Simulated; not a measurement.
# Cr2SO2, r2SCAN +U: a self-consistent calculation at fixed positions

Program: an electronic-structure code (development build), plane waves with its own PAW datasets. The cell is a known structure type with other elements put in, then strained and with its atoms displaced. It was generated, and needn't be a real material.

## Input

Lengths are in Å, energies in eV and positions fractional. Keys for the starting density, mixing and convergence are left out.

```yaml
crystal:
  lattice:
    - [1.74198, 3.063212, -0.032853]
    - [-1.735619, 3.059539, -0.019803]
    - [-0.02256, -0.052557, 6.009416]
  atoms:
    - { symbol: Cr, position: [0.321513, 0.345109, 0.303453], spin: 3.0 }
    - { symbol: Cr, position: [0.668183, 0.672108, 0.711044], spin: -3.0 }
    - { symbol: S, position: [0.007792, 0.996539, 0.001332] }
    - { symbol: O, position: [0.345991, 0.334486, 0.658577] }
    - { symbol: O, position: [0.660021, 0.669934, 0.374342] }
kpoints:
  mp_grid: { grid: [6, 6, 3], shift: [0.0, 0.5, 0.0] }
magnetization:
  spin_polarized: true
scf:
  occupations: { method: fermi_dirac }
hamiltonian:
  pseudopotentials: { kind: paw }
  xc: r2scan
  hubbard:
    projectors: all-electron-ortho-atomic
    sites: [{ species: Cr, l: d, u_eff: 2.73 }]
basis:
  ecutwfc: 500
```

## Result

- Free energy: -8807.1583 eV per cell, -1761.4317 eV per atom (its zero depends on the PAW datasets)
- Energy extrapolated to zero smearing: -8807.1296 eV per cell
- Valence electrons: 46
- k-points at the start of the run: 54
- Spin: collinear
- Total spin moment of the cell: about -6.0 μB

Electrons near each atom are the smooth valence density's integral over a sphere (radii in Å: Cr 1.40, S 1.32, O 0.95). The spheres may overlap, only waves up to 11 Å⁻¹ are summed, and the values aren't ionic charges. The spin moments are the program's own, from other spheres that don't overlap.

| Atom | Electrons | Spin moment, μB |
|---|---|---|
| Cr 1 | 13.22 | -2.91 |
| Cr 2 | 13.39 | -2.80 |
| S 3 | 5.32 | 0.42 |
| O 4 | 5.72 | 0.24 |
| O 5 | 5.73 | 0.21 |

Long-wave Fourier components of the smooth valence density, as its integral over the cell times exp(-iG·r), in electrons:

| h k l | d, Å | Re | Im |
|---|---|---|---|
| 0 0 1 | 6.009 | -9.10 | 1.00 |
| 1 1 0 | 3.061 | -11.2 | 0.27 |
| 1 0 0 | 3.026 | -11.0 | -0.33 |
| 0 1 0 | 3.021 | -11.5 | 0.66 |
| 0 0 2 | 3.004 | -14.7 | 1.77 |
| 1 1 -1 | 2.747 | -1.19 | 0.26 |
| 1 0 -1 | 2.719 | 16.7 | 1.03 |
| 1 1 1 | 2.709 | 15.5 | -0.74 |
| 0 1 -1 | 2.701 | 15.8 | -0.36 |
| 0 1 1 | 2.697 | -1.17 | 0.22 |
| 1 0 1 | 2.687 | -1.96 | -0.97 |
| 1 1 -2 | 2.163 | 9.05 | -0.01 |
| 1 0 -2 | 2.148 | 5.70 | 0.96 |
| 0 1 -2 | 2.132 | 6.63 | 1.22 |

This state isn't known to be the ground state.
